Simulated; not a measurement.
# F6PtO2, r2SCAN0: a self-consistent calculation at fixed positions

Program: an electronic-structure code (development build), plane waves with its own PAW datasets. The cell is a known structure type with other elements put in, at an estimated volume. It was generated, and needn't be a real material.

## Input

Lengths are in Å, energies in eV and positions fractional. Keys for the starting density, mixing and convergence are left out.

```yaml
crystal:
  lattice:
    - [4.853582, 0.0, 0.0]
    - [-1.020191, 4.770145, 0.0]
    - [-0.059345, -1.001337, 4.817703]
  atoms:
    - { symbol: F, position: [0.0836, 0.7671, 0.6794] }
    - { symbol: F, position: [0.9164, 0.2329, 0.3206] }
    - { symbol: F, position: [0.3057, 0.9531, 0.2026] }
    - { symbol: F, position: [0.6943, 0.0469, 0.7974] }
    - { symbol: Pt, position: [0.0, 0.0, 0.0] }
    - { symbol: O, position: [0.5392, 0.4276, 0.5536] }
    - { symbol: O, position: [0.4608, 0.5724, 0.4464] }
    - { symbol: F, position: [0.2282, 0.3219, 0.9101] }
    - { symbol: F, position: [0.7718, 0.6781, 0.0899] }
kpoints:
  mp_grid: { grid: [2, 2, 2], shift: [0, 0, 0] }
magnetization:
  spin_polarized: false
scf:
  occupations: { method: fermi_dirac }
hamiltonian:
  pseudopotentials: { kind: paw }
  xc: r2scan0
basis:
  ecutwfc: 500
```

## Result

The hybrid ran on the mesh above. Its free energy and density were then corrected to a 4×4×4 mesh, by adding the change that an r2SCAN run showed between the two meshes.

- Free energy: -18508.4825 eV per cell, -2056.4981 eV per atom (its zero depends on the PAW datasets)
- Valence electrons: 72
- k-points at the start of the run: 8
- Spin: not polarised

Electrons near each atom are the smooth valence density's integral over a sphere (radii in Å: F 0.96, Pt 1.40, O 0.95). The spheres may overlap, only waves up to 11 Å⁻¹ are summed, and the values aren't ionic charges.

| Atom | Electrons |
|---|---|
| F 1 | 6.76 |
| F 2 | 6.76 |
| F 3 | 6.76 |
| F 4 | 6.76 |
| Pt 5 | 18.26 |
| O 6 | 6.17 |
| O 7 | 6.17 |
| F 8 | 6.76 |
| F 9 | 6.76 |

Long-wave Fourier components of the smooth valence density, as its integral over the cell times exp(-iG·r), in electrons:

| h k l | d, Å | Re | Im |
|---|---|---|---|
| 0 0 1 | 4.818 | 13.7 | 0.00 |
| 1 0 0 | 4.739 | 12.7 | 0.00 |
| 0 1 0 | 4.670 | 13.0 | 0.00 |
| 0 1 -1 | 3.757 | 18.7 | 0.00 |
| 1 -1 0 | 3.756 | 17.1 | 0.00 |
| 1 0 -1 | 3.476 | 15.4 | 0.00 |
| 1 0 1 | 3.288 | 15.1 | 0.00 |
| 1 -1 1 | 3.151 | 11.9 | 0.00 |
| 0 1 1 | 3.057 | 15.7 | 0.00 |
| 1 1 0 | 3.017 | 13.8 | 0.00 |
| 1 -1 -1 | 2.804 | 12.4 | 0.00 |
| 1 1 -1 | 2.773 | 11.2 | 0.00 |
| 0 0 2 | 2.409 | 3.92 | 0.00 |
| 1 1 1 | 2.384 | -25.8 | 0.00 |

This state isn't known to be the ground state.
